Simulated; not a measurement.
# Cl4Bi2Au2S2, PBE: a self-consistent calculation at fixed positions

Program: an electronic-structure code (development build), plane waves with its own PAW datasets. The cell is a known structure type with other elements put in, then strained and with its atoms displaced. It was generated, and needn't be a real material.

## Input

Lengths are in Å, energies in eV and positions fractional. Keys for the starting density, mixing and convergence are left out.

```yaml
crystal:
  lattice:
    - [3.986804, 0.004074, 0.007929]
    - [1.986368, -6.976693, 0.006747]
    - [-0.017619, 0.003581, -8.860587]
  atoms:
    - { symbol: Cl, position: [0.331528, 0.289966, 0.418772] }
    - { symbol: Cl, position: [0.612326, 0.659265, 0.934825] }
    - { symbol: Cl, position: [0.699618, 0.720307, 0.578503] }
    - { symbol: Cl, position: [0.354125, 0.276113, 0.051715] }
    - { symbol: Bi, position: [0.212495, 0.478396, 0.770072] }
    - { symbol: Bi, position: [0.726796, 0.57577, 0.284145] }
    - { symbol: Au, position: [0.932291, 0.96557, 0.490399] }
    - { symbol: Au, position: [0.942447, 0.060614, 0.948543] }
    - { symbol: S, position: [0.964092, 0.184452, 0.745408] }
    - { symbol: S, position: [0.037505, 0.774503, 0.250806] }
kpoints:
  mp_grid: { grid: [5, 3, 2], shift: [0.5, 0.0, 0.0] }
magnetization:
  spin_polarized: false
scf:
  occupations: { method: methfessel_paxton, width: 0.0589 }
  lower_state_search: "off"
hamiltonian:
  pseudopotentials: { kind: paw }
  xc: pbe
basis:
  ecutwfc: 420
```

## Result

- Free energy: -57214.2811 eV per cell, -5721.4281 eV per atom (its zero depends on the PAW datasets)
- Energy extrapolated to zero smearing: -57214.2811 eV per cell
- Valence electrons: 108
- k-points at the start of the run: 16
- Spin: not polarised

Electrons near each atom are the smooth valence density's integral over a sphere (radii in Å: Cl 1.28, Bi 1.40, Au 1.40, S 1.32). The spheres may overlap, only waves up to 11 Å⁻¹ are summed, and the values aren't ionic charges.

| Atom | Electrons |
|---|---|
| Cl 1 | 6.15 |
| Cl 2 | 6.20 |
| Cl 3 | 6.29 |
| Cl 4 | 6.20 |
| Bi 5 | 12.57 |
| Bi 6 | 12.87 |
| Au 7 | 17.75 |
| Au 8 | 18.05 |
| S 9 | 5.74 |
| S 10 | 5.62 |

Long-wave Fourier components of the smooth valence density, as its integral over the cell times exp(-iG·r), in electrons:

| h k l | d, Å | Re | Im |
|---|---|---|---|
| 0 0 1 | 8.861 | -1.56 | 5.20 |
| 0 1 0 | 6.979 | 4.44 | 0.85 |
| 0 1 -1 | 5.485 | -11.3 | -14.4 |
| 0 1 1 | 5.480 | 6.48 | -8.42 |
| 0 0 2 | 4.430 | 11.6 | 18.6 |
| 1 0 0 | 3.836 | 23.6 | 10.4 |
| 1 1 0 | 3.831 | 10.9 | 8.20 |
| 0 1 -2 | 3.742 | 32.1 | -6.83 |
| 0 1 2 | 3.739 | 38.0 | -3.06 |
| 1 0 -1 | 3.525 | -11.3 | -11.5 |
| 1 1 -1 | 3.522 | 10.0 | -11.3 |
| 1 0 1 | 3.515 | 6.53 | 1.50 |
| 1 1 1 | 3.511 | -0.59 | -2.64 |
| 0 2 0 | 3.489 | 16.6 | -11.8 |

This state isn't known to be the ground state.
